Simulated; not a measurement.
# Cl6Al2, r2SCAN: a self-consistent calculation at fixed positions

Program: an electronic-structure code (development build), plane waves with its own PAW datasets. The cell is strained, with displaced atoms. It was generated, and needn't be a real material.

## Input

Lengths are in Å, energies in eV and positions fractional. Keys for the starting density, mixing and convergence are left out.

```yaml
crystal:
  lattice:
    - [2.806357, 5.153186, -0.030651]
    - [3.036489, -5.286174, -0.000936]
    - [1.933351, -0.026342, -5.705146]
  atoms:
    - { symbol: Cl, position: [0.428806, 0.061957, 0.23159] }
    - { symbol: Cl, position: [0.931694, 0.548964, 0.785161] }
    - { symbol: Cl, position: [0.566166, 0.934297, 0.809353] }
    - { symbol: Cl, position: [0.12336, 0.42607, 0.244242] }
    - { symbol: Cl, position: [0.232411, 0.199513, 0.795883] }
    - { symbol: Cl, position: [0.809803, 0.813815, 0.259966] }
    - { symbol: Al, position: [0.094916, 0.764384, 0.015443] }
    - { symbol: Al, position: [0.871158, 0.180815, 0.001313] }
kpoints:
  mp_grid: { grid: [4, 4, 3], shift: [0.0, 0.0, 0.5] }
magnetization:
  spin_polarized: false
scf:
  occupations: { method: cold, width: 0.1904 }
  lower_state_search: "off"
hamiltonian:
  pseudopotentials: { kind: paw }
  xc: r2scan
basis:
  ecutwfc: 500
```

## Result

- Free energy: -7594.7467 eV per cell, -949.3433 eV per atom (its zero depends on the PAW datasets)
- Energy extrapolated to zero smearing: -7594.7467 eV per cell
- Valence electrons: 48
- k-points at the start of the run: 26
- Spin: not polarised

Electrons near each atom are the smooth valence density's integral over a sphere (radii in Å: Cl 1.28, Al 1.40). The spheres may overlap, only waves up to 11 Å⁻¹ are summed, and the values aren't ionic charges.

| Atom | Electrons |
|---|---|
| Cl 1 | 6.29 |
| Cl 2 | 6.41 |
| Cl 3 | 6.34 |
| Cl 4 | 6.28 |
| Cl 5 | 6.34 |
| Cl 6 | 6.34 |
| Al 7 | 2.53 |
| Al 8 | 2.56 |

Long-wave Fourier components of the smooth valence density, as the integral over the cell of the density times exp(-iG·r), in electrons:

| h k l | d, Å | Re | Im |
|---|---|---|---|
| 0 0 1 | 5.694 | 8.96 | -1.02 |
| 1 -1 0 | 5.216 | -3.72 | 0.63 |
| 0 1 0 | 4.971 | 4.68 | -0.79 |
| 1 0 0 | 4.792 | 3.37 | -1.85 |
| 0 1 1 | 4.438 | 3.72 | -1.77 |
| 1 0 1 | 4.326 | 0.46 | -1.01 |
| 1 -1 1 | 3.858 | -0.36 | -1.70 |
| 1 -1 -1 | 3.834 | -3.67 | 1.94 |
| 0 1 -1 | 3.300 | -0.06 | 0.10 |
| 1 0 -1 | 3.239 | 0.20 | -0.42 |
| 1 -2 0 | 3.003 | 1.49 | -0.43 |
| 2 -1 0 | 2.885 | 2.38 | -0.20 |
| 1 1 1 | 2.879 | 2.11 | -0.83 |
| 1 -2 -1 | 2.867 | 17.4 | 0.03 |

This state isn't known to be the ground state.
